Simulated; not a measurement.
# ErS2Cs, r2SCAN: a self-consistent calculation at fixed positions

Program: an electronic-structure code (development build), plane waves with its own PAW datasets. The cell is a known structure type with other elements put in, at an estimated volume. It was generated, and needn't be a real material.

## Input

Lengths are in Å, energies in eV and positions fractional. Keys for the starting density, mixing and convergence are left out.

```yaml
crystal:
  lattice:
    - [4.07640819, 0.0, 0.0]
    - [-2.03820459, 3.5302749, 0.0]
    - [0.0, -2.35351293, 7.69583572]
  atoms:
    - { symbol: Er, position: [0.5, 0.0, 0.5] }
    - { symbol: S, position: [0.2311, 0.4622, 0.6933] }
    - { symbol: S, position: [0.7689, 0.5378, 0.3067] }
    - { symbol: Cs, position: [0.0, 0.0, 0.0] }
kpoints:
  mp_grid: { grid: [5, 5, 3], shift: [0.0, 0.0, 0.0] }
magnetization:
  spin_polarized: false
scf:
  occupations: { method: fermi_dirac }
  lower_state_search: standard
hamiltonian:
  pseudopotentials: { kind: paw }
  xc: r2scan
basis:
  ecutwfc: 500
```

## Result

- Free energy: -19601.8205 eV per cell, -4900.4551 eV per atom (its zero depends on the PAW datasets)
- Energy extrapolated to zero smearing: -19601.6358 eV per cell
- Valence electrons: 43
- k-points at the start of the run: 24
- Spin: not polarised

Electrons near each atom are the smooth valence density's integral over a sphere (radii in Å: Er 1.40, S 1.32, Cs 1.40). The spheres may overlap, only waves up to 11 Å⁻¹ are summed, and the values aren't ionic charges.

| Atom | Electrons |
|---|---|
| Er 1 | 19.84 |
| S 2 | 5.38 |
| S 3 | 5.38 |
| Cs 4 | 6.73 |

Long-wave Fourier components of the smooth valence density, as the integral over the cell of the density times exp(-iG·r), in electrons:

| h k l | d, Å | Re | Im |
|---|---|---|---|
| 0 0 1 | 7.696 | -16.6 | 0.00 |
| 0 0 2 | 3.848 | 15.2 | 0.00 |
| 1 0 0 | 3.490 | -11.0 | 0.00 |
| 0 1 -1 | 3.490 | -11.0 | 0.00 |
| 1 -1 0 | 3.490 | -11.0 | 0.00 |
| 1 0 -1 | 3.376 | 12.9 | 0.00 |
| 0 1 0 | 3.376 | 12.9 | 0.00 |
| 1 -1 1 | 3.376 | 12.9 | 0.00 |
| 1 0 1 | 3.012 | 22.4 | 0.00 |
| 1 -1 -1 | 3.012 | 22.4 | 0.00 |
| 0 1 -2 | 3.012 | 22.4 | 0.00 |
| 0 1 1 | 2.804 | -8.64 | 0.00 |
| 1 0 -2 | 2.804 | -8.63 | 0.00 |
| 1 -1 2 | 2.804 | -8.63 | 0.00 |

This state isn't known to be the ground state. Spin polarisation was switched off, and a magnetic state may lie much lower.
